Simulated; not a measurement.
# Hf8Au4, PBE: a self-consistent calculation at fixed positions

Program: an electronic-structure code (development build), plane waves with its own PAW datasets. The cell is disordered. It was generated, and needn't be a real material.

## Input

Lengths are in Å, energies in eV and positions fractional. Keys for the starting density, mixing and convergence are left out.

```yaml
crystal:
  lattice:
    - [6.52943, -0.578497, -1.000867]
    - [0.073625, 6.930305, -1.448646]
    - [1.342229, -0.162036, 5.290917]
  atoms:
    - { symbol: Hf, position: [0.622437, 0.687192, 0.56429] }
    - { symbol: Hf, position: [0.809708, 0.528398, 0.061688] }
    - { symbol: Hf, position: [0.316388, 0.565714, 0.219018] }
    - { symbol: Hf, position: [0.303922, 0.967122, 0.62835] }
    - { symbol: Hf, position: [0.49827, 0.343863, 0.745615] }
    - { symbol: Hf, position: [0.168508, 0.600804, 0.746258] }
    - { symbol: Hf, position: [0.705573, 0.040389, 0.379561] }
    - { symbol: Hf, position: [0.897986, 0.934473, 0.86932] }
    - { symbol: Au, position: [0.109585, 0.268741, 0.954045] }
    - { symbol: Au, position: [0.88683, 0.395085, 0.467241] }
    - { symbol: Au, position: [0.267077, 0.211911, 0.324126] }
    - { symbol: Au, position: [0.052256, 0.847072, 0.264803] }
kpoints:
  mp_grid: { grid: [3, 3, 4], shift: [0.0, 0.5, 0.5] }
magnetization:
  spin_polarized: false
scf:
  occupations: { method: fermi_dirac }
  lower_state_search: "off"
hamiltonian:
  pseudopotentials: { kind: paw }
  xc: pbe
basis:
  ecutwfc: 420
```

## Result

- Free energy: -178363.5432 eV per cell, -14863.6286 eV per atom (its zero depends on the PAW datasets)
- Energy extrapolated to zero smearing: -178363.3357 eV per cell
- Valence electrons: 284
- k-points at the start of the run: 18
- Spin: not polarised

Electrons near each atom are the smooth valence density's integral over a sphere (radii in Å: Hf 1.40, Au 1.40). The spheres may overlap, only waves up to 11 Å⁻¹ are summed, and the values aren't ionic charges.

| Atom | Electrons |
|---|---|
| Hf 1 | 24.27 |
| Hf 2 | 24.12 |
| Hf 3 | 24.24 |
| Hf 4 | 24.29 |
| Hf 5 | 24.26 |
| Hf 6 | 24.29 |
| Hf 7 | 24.10 |
| Hf 8 | 24.17 |
| Au 9 | 18.32 |
| Au 10 | 18.13 |
| Au 11 | 18.10 |
| Au 12 | 18.18 |

Long-wave Fourier components of the smooth valence density, as its integral over the cell times exp(-iG·r), in electrons:

| h k l | d, Å | Re | Im |
|---|---|---|---|
| 0 1 0 | 6.898 | -20.4 | 8.34 |
| 1 0 0 | 6.597 | 14.9 | -11.7 |
| 0 0 1 | 5.299 | -22.3 | 11.4 |
| 1 -1 0 | 4.823 | 19.1 | -2.82 |
| 0 1 -1 | 4.740 | -19.5 | -6.12 |
| 1 1 0 | 4.714 | 1.44 | 15.9 |
| 1 0 1 | 4.328 | 46.6 | -14.0 |
| 1 -1 1 | 4.040 | 39.9 | 1.29 |
| 1 0 -1 | 3.959 | 31.4 | 8.68 |
| 0 1 1 | 3.814 | -26.1 | -5.28 |
| 1 1 -1 | 3.684 | 7.23 | 13.5 |
| 0 2 0 | 3.449 | 36.8 | -0.30 |
| 1 1 1 | 3.380 | 5.49 | 21.3 |
| 2 0 0 | 3.299 | -39.1 | 6.95 |

This state isn't known to be the ground state.
